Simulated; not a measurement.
# Al2HgSe4, r2SCAN: a self-consistent calculation at fixed positions

Program: an electronic-structure code (development build), plane waves with its own PAW datasets. The cell matches entry 1537368 of the Crystallography Open Database, at 1.037 times its volume per atom.

## Input

Lengths are in Å, energies in eV and positions fractional. Keys for the starting density, mixing and convergence are left out.

```yaml
crystal:
  lattice:
    - [0.0, 5.777584, 0.0]
    - [5.777584, 0.0, 0.0]
    - [2.888792, 2.888792, -5.435463]
  atoms:
    - { symbol: Al, position: [0.75, 0.25, 0.5], spin: 0.1429 }
    - { symbol: Hg, position: [0.0, 0.0, 0.0], spin: 0.1429 }
    - { symbol: Se, position: [0.403, 0.413, 0.724], spin: 0.1429 }
    - { symbol: Se, position: [0.587, 0.127, 0.276], spin: 0.1429 }
    - { symbol: Se, position: [0.873, 0.863, 0.724], spin: 0.1429 }
    - { symbol: Se, position: [0.137, 0.597, 0.276], spin: 0.1429 }
    - { symbol: Al, position: [0.5, 0.5, 0.0], spin: 0.1429 }
kpoints:
  mp_grid: { grid: [4, 4, 4], shift: [0.0, 0.0, 0.0] }
magnetization:
  spin_polarized: true
scf:
  occupations: { method: fermi_dirac, width: 0.0209 }
hamiltonian:
  pseudopotentials: { kind: paw }
  xc: r2scan
basis:
  ecutwfc: 500
total_charge: -1.0
```

## Result

- Free energy: -36818.2469 eV per cell, -5259.7496 eV per atom (its zero depends on the PAW datasets)
- Energy extrapolated to zero smearing: -36818.2431 eV per cell
- Valence electrons: 91
- k-points at the start of the run: 14
- Spin: collinear, with every site's spin moment under 0.01 μB

Electrons near each atom are the smooth valence density's integral over a sphere (radii in Å: Al 1.40, Hg 1.40, Se 1.40). The spheres may overlap, only waves up to 11 Å⁻¹ are summed, and the values aren't ionic charges.

| Atom | Electrons |
|---|---|
| Al 1 | 2.22 |
| Hg 2 | 18.77 |
| Se 3 | 15.23 |
| Se 4 | 15.23 |
| Se 5 | 15.23 |
| Se 6 | 15.23 |
| Al 7 | 2.29 |

Long-wave Fourier components of the smooth valence density, as its integral over the cell times exp(-iG·r), in electrons:

| h k l | d, Å | Re | Im |
|---|---|---|---|
| 0 0 1 | 5.436 | 7.90 | 0.00 |
| 0 1 0 | 5.102 | 10.7 | -0.23 |
| 0 1 1 | 5.102 | 10.7 | 0.23 |
| 1 0 0 | 5.102 | 10.7 | 0.23 |
| 1 0 1 | 5.102 | 10.7 | -0.23 |
| 1 1 1 | 4.085 | 16.1 | 0.00 |
| 1 -1 0 | 4.085 | 16.1 | 0.00 |
| 1 1 0 | 3.266 | 14.5 | 44.7 |
| 1 1 2 | 3.266 | 14.5 | -44.7 |
| 1 -1 1 | 3.266 | 14.5 | 44.7 |
| 1 -1 -1 | 3.266 | 14.5 | -44.7 |
| 0 1 2 | 3.070 | 17.1 | -1.06 |
| 0 1 -1 | 3.070 | 17.1 | 1.06 |
| 1 0 2 | 3.070 | 17.1 | 1.06 |

This state isn't known to be the ground state.
